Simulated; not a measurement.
# Ga4Hf2, PBEsol: a self-consistent calculation at fixed positions

Program: an electronic-structure code (development build), plane waves with its own PAW datasets. The cell is a crystal's, with a point defect. It was generated, and needn't be a real material.

## Input

Lengths are in Å, energies in eV and positions fractional. Keys for the starting density, mixing and convergence are left out.

```yaml
crystal:
  lattice:
    - [3.841203, -0.03157, 0.05366]
    - [1.982675, -7.405987, 0.138801]
    - [-0.053159, 0.056415, -3.901656]
  atoms:
    - { symbol: Ga, position: [0.137197, 0.823508, 0.836173] }
    - { symbol: Hf, position: [0.853904, 0.21449, 0.188218] }
    - { symbol: Hf, position: [0.706953, 0.51136, 0.755742] }
    - { symbol: Ga, position: [0.314201, 0.510332, 0.24147] }
    - { symbol: Ga, position: [0.445768, 0.121827, 0.74082] }
    - { symbol: Ga, position: [0.610509, 0.860652, 0.268449] }
kpoints:
  mp_grid: { grid: [5, 3, 5], shift: [0.5, 0.5, 0.5] }
magnetization:
  spin_polarized: false
scf:
  occupations: { method: fermi_dirac }
  lower_state_search: "off"
hamiltonian:
  pseudopotentials: { kind: paw }
  xc: pbesol
basis:
  ecutwfc: 420
```

## Result

- Free energy: -46168.8601 eV per cell, -7694.8100 eV per atom (its zero depends on the PAW datasets)
- Energy extrapolated to zero smearing: -46168.7955 eV per cell
- Valence electrons: 104
- k-points at the start of the run: 38
- Spin: not polarised

Electrons near each atom are the smooth valence density's integral over a sphere (radii in Å: Ga 1.40, Hf 1.40). The spheres may overlap, only waves up to 11 Å⁻¹ are summed, and the values aren't ionic charges.

| Atom | Electrons |
|---|---|
| Ga 1 | 12.07 |
| Hf 2 | 24.11 |
| Hf 3 | 24.18 |
| Ga 4 | 12.44 |
| Ga 5 | 12.19 |
| Ga 6 | 12.05 |

Long-wave Fourier components of the smooth valence density, as its integral over the cell times exp(-iG·r), in electrons:

| h k l | d, Å | Re | Im |
|---|---|---|---|
| 0 1 0 | 7.387 | -8.93 | -9.26 |
| 0 0 1 | 3.899 | 12.5 | 0.10 |
| 1 1 0 | 3.731 | 17.1 | -13.7 |
| 1 0 0 | 3.702 | -8.06 | 20.7 |
| 0 2 0 | 3.693 | 4.26 | -4.65 |
| 0 1 -1 | 3.491 | 12.6 | 5.54 |
| 0 1 1 | 3.407 | -9.46 | -11.2 |
| 1 2 0 | 3.052 | -16.5 | 1.83 |
| 1 -1 0 | 3.005 | -9.93 | -1.88 |
| 1 1 -1 | 2.742 | 1.24 | 4.93 |
| 0 2 -1 | 2.722 | -12.9 | -18.1 |
| 1 0 -1 | 2.710 | 5.08 | 8.01 |
| 1 0 1 | 2.660 | 9.68 | -5.48 |
| 1 1 1 | 2.651 | 21.6 | -8.03 |

This state isn't known to be the ground state.
